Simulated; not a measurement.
# PbTiS3, HSE06: a self-consistent calculation at fixed positions

Program: an electronic-structure code (development build), plane waves with its own PAW datasets. The cell is a known structure type with other elements put in, at an estimated volume. It was generated, and needn't be a real material.

## Input

Lengths are in Å, energies in eV and positions fractional. Keys for the starting density, mixing and convergence are left out.

```yaml
crystal:
  lattice:
    - [4.54948845, 0.0, 0.0]
    - [0.0, 4.54948845, 0.0]
    - [0.0, 0.0, 4.54948845]
  atoms:
    - { symbol: Pb, position: [0.0, 0.0, 0.0] }
    - { symbol: Ti, position: [0.5, 0.5, 0.5], spin: 1.0 }
    - { symbol: S, position: [0.0, 0.5, 0.5] }
    - { symbol: S, position: [0.5, 0.0, 0.5] }
    - { symbol: S, position: [0.5, 0.5, 0.0] }
kpoints:
  mp_grid: { grid: [4, 4, 4], shift: [0, 0, 0] }
magnetization:
  spin_polarized: true
scf:
  occupations: { method: fermi_dirac }
hamiltonian:
  pseudopotentials: { kind: paw }
  xc: hse06
basis:
  ecutwfc: 420
```

## Result

- Free energy: -17120.3323 eV per cell, -3424.0665 eV per atom (its zero depends on the PAW datasets)
- Energy extrapolated to zero smearing: -17120.3108 eV per cell
- Valence electrons: 44
- k-points at the start of the run: 10
- Spin: collinear
- Total spin moment of the cell: about 0.1 μB

Electrons near each atom are the smooth valence density's integral over a sphere (radii in Å: Pb 1.40, Ti 1.40, S 1.32). The spheres may overlap, only waves up to 11 Å⁻¹ are summed, and the values aren't ionic charges. The spin moments are the program's own, from other spheres that don't overlap.

| Atom | Electrons | Spin moment, μB |
|---|---|---|
| Pb 1 | 11.70 | 0.00 |
| Ti 2 | 11.60 | 0.10 |
| S 3 | 5.54 | -0.02 |
| S 4 | 5.54 | -0.02 |
| S 5 | 5.54 | -0.02 |

Long-wave Fourier components of the smooth valence density, as its integral over the cell times exp(-iG·r), in electrons:

| h k l | d, Å | Re | Im |
|---|---|---|---|
| 0 0 1 | 4.550 | -3.39 | 0.00 |
| 0 1 0 | 4.550 | -3.39 | 0.00 |
| 1 0 0 | 4.550 | -3.39 | 0.00 |
| 0 1 1 | 3.217 | 12.5 | 0.00 |
| 0 1 -1 | 3.217 | 12.5 | 0.00 |
| 1 0 1 | 3.217 | 12.5 | 0.00 |
| 1 0 -1 | 3.217 | 12.5 | 0.00 |
| 1 1 0 | 3.217 | 12.5 | 0.00 |
| 1 -1 0 | 3.217 | 12.5 | 0.00 |
| 1 1 1 | 2.627 | 6.15 | 0.00 |
| 1 1 -1 | 2.627 | 6.15 | 0.00 |
| 1 -1 1 | 2.627 | 6.15 | 0.00 |
| 1 -1 -1 | 2.627 | 6.15 | 0.00 |
| 0 0 2 | 2.275 | 14.9 | 0.00 |

This state isn't known to be the ground state. A hybrid can settle in a wrong state on a partly filled d or f shell, so these values are doubtful.
